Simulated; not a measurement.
# Cs2Gd2Zn2SSe5, r2SCAN: a self-consistent calculation at fixed positions

Program: an electronic-structure code (development build), plane waves with its own PAW datasets. The cell is a crystal's, with a point defect. It was generated, and needn't be a real material.

## Input

Lengths are in Å, energies in eV and positions fractional. Keys for the starting density, mixing and convergence are left out.

```yaml
crystal:
  lattice:
    - [4.142539, 0.006353, -0.022063]
    - [2.059256, -7.475503, 0.116703]
    - [0.058269, 0.178398, -10.653923]
  atoms:
    - { symbol: Cs, position: [0.743182, 0.511189, 0.755669] }
    - { symbol: Cs, position: [0.221392, 0.455745, 0.252174] }
    - { symbol: Gd, position: [0.043554, 0.98634, 0.023271] }
    - { symbol: Gd, position: [0.002605, 0.970694, 0.495427] }
    - { symbol: Zn, position: [0.427467, 0.115064, 0.75464] }
    - { symbol: Zn, position: [0.534402, 0.947751, 0.265932] }
    - { symbol: S, position: [0.370992, 0.265132, 0.932846] }
    - { symbol: Se, position: [0.559431, 0.771341, 0.430632] }
    - { symbol: Se, position: [0.607995, 0.765327, 0.06595] }
    - { symbol: Se, position: [0.374002, 0.247868, 0.554077] }
    - { symbol: Se, position: [0.034372, 0.89485, 0.758465] }
    - { symbol: Se, position: [0.928065, 0.121437, 0.241412] }
kpoints:
  mp_grid: { grid: [5, 3, 2], shift: [0.5, 0.0, 0.0] }
magnetization:
  spin_polarized: false
scf:
  occupations: { method: fermi_dirac }
  lower_state_search: standard
hamiltonian:
  pseudopotentials: { kind: paw }
  xc: r2scan
basis:
  ecutwfc: 500
```

## Result

- Free energy: -65012.5594 eV per cell, -5417.7133 eV per atom (its zero depends on the PAW datasets)
- Energy extrapolated to zero smearing: -65012.3749 eV per cell
- Valence electrons: 164
- k-points at the start of the run: 16
- Spin: not polarised

Electrons near each atom are the smooth valence density's integral over a sphere (radii in Å: Cs 1.40, Gd 1.40, Zn 1.40, S 1.32, Se 1.40). The spheres may overlap, only waves up to 11 Å⁻¹ are summed, and the values aren't ionic charges.

| Atom | Electrons |
|---|---|
| Cs 1 | 6.69 |
| Cs 2 | 6.73 |
| Gd 3 | 15.93 |
| Gd 4 | 15.92 |
| Zn 5 | 11.45 |
| Zn 6 | 11.57 |
| S 7 | 5.36 |
| Se 8 | 15.37 |
| Se 9 | 15.22 |
| Se 10 | 15.11 |
| Se 11 | 15.12 |
| Se 12 | 15.36 |

Long-wave Fourier components of the smooth valence density, as its integral over the cell times exp(-iG·r), in electrons:

| h k l | d, Å | Re | Im |
|---|---|---|---|
| 0 0 1 | 10.649 | -8.40 | -8.11 |
| 0 1 0 | 7.476 | 62.1 | 7.30 |
| 0 1 -1 | 6.218 | -9.36 | 12.7 |
| 0 1 1 | 6.023 | 7.66 | 1.76 |
| 0 0 2 | 5.324 | 0.60 | -5.01 |
| 0 1 -2 | 4.408 | 8.99 | 14.5 |
| 0 1 2 | 4.269 | -6.09 | 11.9 |
| 1 0 0 | 3.995 | -1.77 | -2.18 |
| 1 1 0 | 3.989 | 1.03 | -6.23 |
| 1 0 1 | 3.764 | 23.1 | 9.34 |
| 0 2 0 | 3.738 | 3.57 | 10.4 |
| 1 1 1 | 3.737 | -11.4 | -6.80 |
| 1 1 -1 | 3.734 | 22.4 | -9.49 |
| 1 0 -1 | 3.717 | -5.34 | 2.44 |

This state isn't known to be the ground state.
